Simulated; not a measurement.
# Ca7F2Hf3, a composed functional: a self-consistent calculation at fixed positions

Program: an electronic-structure code (development build), plane waves with its own PAW datasets. The cell is a known structure type with other elements put in, at an estimated volume, with no exact symmetry. It was generated, and needn't be a real material.

## Input

Lengths are in Å, energies in eV and positions fractional. Keys for the starting density, mixing and convergence are left out.

```yaml
crystal:
  lattice:
    - [4.89392855, -0.01165851, -0.01825339]
    - [2.47642142, -12.30754216, -0.01871116]
    - [0.01817894, -0.00377785, -4.86679948]
  atoms:
    - { symbol: Ca, position: [0.01801, 0.995252, 0.015861] }
    - { symbol: F, position: [0.111512, 0.804271, 0.005939] }
    - { symbol: F, position: [0.90256, 0.19846, 0.990617] }
    - { symbol: Ca, position: [0.409099, 0.202484, 0.02749] }
    - { symbol: Ca, position: [0.597819, 0.806534, 0.993067] }
    - { symbol: Ca, position: [0.206428, 0.597065, 0.002321] }
    - { symbol: Ca, position: [0.81225, 0.39688, 0.986233] }
    - { symbol: Hf, position: [0.310435, 0.417378, 0.526947] }
    - { symbol: Hf, position: [0.707664, 0.591162, 0.500444] }
    - { symbol: Hf, position: [0.492129, 0.998379, 0.492462] }
    - { symbol: Ca, position: [0.10664, 0.801887, 0.509601] }
    - { symbol: Ca, position: [0.882121, 0.20441, 0.500759] }
kpoints:
  mp_grid: { grid: [4, 2, 4], shift: [0.0, 0.5, 0.0] }
magnetization:
  spin_polarized: false
scf:
  occupations: { method: fermi_dirac }
  lower_state_search: "off"
hamiltonian:
  pseudopotentials: { kind: paw }
  xc:
    exchange: { pbe: { weight: 1.0, kappa: 0.654, mu: 0.1934 } }
    correlation: lyp
basis:
  ecutwfc: 420
```

## Result

- Free energy: -61286.2411 eV per cell, -5107.1868 eV per atom (its zero depends on the PAW datasets)
- Energy extrapolated to zero smearing: -61285.9386 eV per cell
- Valence electrons: 162
- k-points at the start of the run: 16
- Spin: not polarised

Electrons near each atom are the smooth valence density's integral over a sphere (radii in Å: Ca 1.40, F 0.96, Hf 1.40). The spheres may overlap, only waves up to 11 Å⁻¹ are summed, and the values aren't ionic charges.

| Atom | Electrons |
|---|---|
| Ca 1 | 8.60 |
| F 2 | 6.73 |
| F 3 | 6.72 |
| Ca 4 | 8.56 |
| Ca 5 | 8.58 |
| Ca 6 | 8.57 |
| Ca 7 | 8.58 |
| Hf 8 | 23.86 |
| Hf 9 | 23.83 |
| Hf 10 | 23.85 |
| Ca 11 | 8.57 |
| Ca 12 | 8.55 |

Long-wave Fourier components of the smooth valence density, as its integral over the cell times exp(-iG·r), in electrons:

| h k l | d, Å | Re | Im |
|---|---|---|---|
| 0 1 0 | 12.302 | -7.46 | 1.08 |
| 0 2 0 | 6.151 | 21.1 | 1.53 |
| 0 0 1 | 4.867 | -30.0 | 2.17 |
| 1 1 0 | 4.804 | -8.10 | -1.05 |
| 1 0 0 | 4.795 | -14.3 | -1.22 |
| 0 1 1 | 4.528 | 15.4 | -6.76 |
| 0 1 -1 | 4.523 | 13.6 | 4.16 |
| 1 2 0 | 4.211 | 1.74 | -4.96 |
| 1 -1 0 | 4.194 | 0.75 | -2.03 |
| 0 3 0 | 4.101 | 1.68 | 3.20 |
| 0 2 1 | 3.819 | -40.1 | 2.24 |
| 0 2 -1 | 3.814 | -31.8 | 1.23 |
| 1 3 0 | 3.478 | -47.5 | 3.09 |
| 1 -2 0 | 3.462 | -48.8 | -2.86 |

This state isn't known to be the ground state.
